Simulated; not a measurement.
# Pt2Si2, r2SCAN: a self-consistent calculation at fixed positions

Program: an electronic-structure code (development build), plane waves with its own PAW datasets. The cell is a crystal's, with a point defect. It was generated, and needn't be a real material.

## Input

Lengths are in Å, energies in eV and positions fractional. Keys for the starting density, mixing and convergence are left out.

```yaml
crystal:
  lattice:
    - [0.011308, 4.041429, -0.005291]
    - [4.043741, 0.011308, 0.00407]
    - [2.022654, 2.0327, -4.850855]
  atoms:
    - { symbol: Pt, position: [0.763763, 0.227391, 0.483821] }
    - { symbol: Pt, position: [0.235788, 0.731554, 0.498037] }
    - { symbol: Si, position: [0.356221, 0.393891, 0.238605] }
    - { symbol: Si, position: [0.618869, 0.626973, 0.727064] }
kpoints:
  mp_grid: { grid: [5, 5, 4], shift: [0.5, 0.0, 0.5] }
magnetization:
  spin_polarized: false
scf:
  occupations: { method: fermi_dirac, width: 0.0142 }
  lower_state_search: "off"
hamiltonian:
  pseudopotentials: { kind: paw }
  xc: r2scan
basis:
  ecutwfc: 500
```

## Result

- Free energy: -26352.8452 eV per cell, -6588.2113 eV per atom (its zero depends on the PAW datasets)
- Energy extrapolated to zero smearing: -26352.8442 eV per cell
- Valence electrons: 44
- k-points at the start of the run: 50
- Spin: not polarised

Electrons near each atom are the smooth valence density's integral over a sphere (radii in Å: Pt 1.40, Si 1.40). The spheres may overlap, only waves up to 11 Å⁻¹ are summed, and the values aren't ionic charges.

| Atom | Electrons |
|---|---|
| Pt 1 | 17.39 |
| Pt 2 | 17.39 |
| Si 3 | 3.95 |
| Si 4 | 4.08 |

Long-wave Fourier components of the smooth valence density, as its integral over the cell times exp(-iG·r), in electrons:

| h k l | d, Å | Re | Im |
|---|---|---|---|
| 0 0 1 | 4.850 | -29.3 | -1.67 |
| 0 1 0 | 3.735 | -2.17 | 0.20 |
| 1 0 1 | 3.734 | -3.46 | -0.51 |
| 0 1 1 | 3.730 | -3.60 | -0.38 |
| 1 0 0 | 3.727 | 0.02 | -0.17 |
| 1 1 1 | 2.866 | -18.6 | -3.67 |
| 1 -1 0 | 2.850 | -18.7 | 2.96 |
| 1 0 2 | 2.528 | 0.80 | 0.25 |
| 0 1 -1 | 2.528 | 1.39 | -0.11 |
| 0 1 2 | 2.523 | 2.67 | 0.55 |
| 1 0 -1 | 2.522 | -1.51 | 0.13 |
| 1 1 2 | 2.468 | 16.9 | 4.24 |
| 1 1 0 | 2.467 | 17.3 | 2.28 |
| 1 -1 1 | 2.461 | 17.4 | -1.26 |

This state isn't known to be the ground state.
